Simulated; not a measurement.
# NaCrS2, B3LYP: a self-consistent calculation at fixed positions

Program: an electronic-structure code (development build), plane waves with its own PAW datasets. The cell is strained, with displaced atoms. It was generated, and needn't be a real material.

## Input

Lengths are in Å, energies in eV and positions fractional. Keys for the starting density, mixing and convergence are left out.

```yaml
crystal:
  lattice:
    - [3.632273, -0.002073, -0.000516]
    - [-1.817932, 3.145981, 0.0027]
    - [-1.817672, 1.05447, 6.592957]
  atoms:
    - { symbol: Na, position: [0.504544, 0.504311, 0.507117] }
    - { symbol: Cr, position: [0.994044, 0.008923, 0.994436], spin: 3.0 }
    - { symbol: S, position: [0.2669, 0.727669, 0.79456] }
    - { symbol: S, position: [0.734062, 0.267292, 0.196627] }
kpoints:
  mp_grid: { grid: [4, 4, 2], shift: [0, 0, 0] }
magnetization:
  spin_polarized: true
scf:
  occupations: { method: fermi_dirac }
hamiltonian:
  pseudopotentials: { kind: paw }
  xc: b3lyp
basis:
  ecutwfc: 420
```

## Result

The hybrid ran on the mesh above. Its free energy and density were then corrected to a 6×6×3 mesh, by adding the change that a BLYP run showed between the two meshes.

- Free energy: -6691.3994 eV per cell, -1672.8498 eV per atom (its zero depends on the PAW datasets)
- Valence electrons: 35
- k-points at the start of the run: 20
- Spin: collinear
- Total spin moment of the cell: about 3.0 μB

Electrons near each atom are the smooth valence density's integral over a sphere (radii in Å: Na 1.40, Cr 1.40, S 1.32). The spheres may overlap, only waves up to 11 Å⁻¹ are summed, and the values aren't ionic charges. The spin moments are the program's own, from other spheres that don't overlap.

| Atom | Electrons | Spin moment, μB |
|---|---|---|
| Na 1 | 8.28 | 0.00 |
| Cr 2 | 13.14 | 2.88 |
| S 3 | 5.45 | -0.07 |
| S 4 | 5.42 | -0.09 |

Long-wave Fourier components of the smooth valence density, as the integral over the cell of the density times exp(-iG·r), in electrons:

| h k l | d, Å | Re | Im |
|---|---|---|---|
| 0 0 1 | 6.592 | 7.50 | 0.89 |
| 0 0 2 | 3.296 | 11.6 | -0.22 |
| 1 -1 -1 | 3.108 | 2.32 | 0.29 |
| 1 0 0 | 3.105 | 2.19 | 0.54 |
| 0 1 0 | 3.105 | 2.06 | -0.35 |
| 0 1 1 | 2.998 | 10.6 | -0.92 |
| 1 -1 0 | 2.998 | 10.7 | 0.97 |
| 1 0 -1 | 2.996 | 10.7 | 0.30 |
| 1 -1 -2 | 2.656 | 18.7 | 0.47 |
| 1 0 1 | 2.654 | 18.7 | 0.25 |
| 0 1 -1 | 2.652 | 18.6 | -0.71 |
| 0 1 2 | 2.463 | 0.39 | 0.69 |
| 1 -1 1 | 2.461 | 0.14 | 1.31 |
| 1 0 -2 | 2.461 | 0.29 | -0.52 |

This state isn't known to be the ground state. The atoms' spin moments are those before the correction to the finer mesh. A hybrid can settle in a wrong state on a partly filled d or f shell, so these values are doubtful.
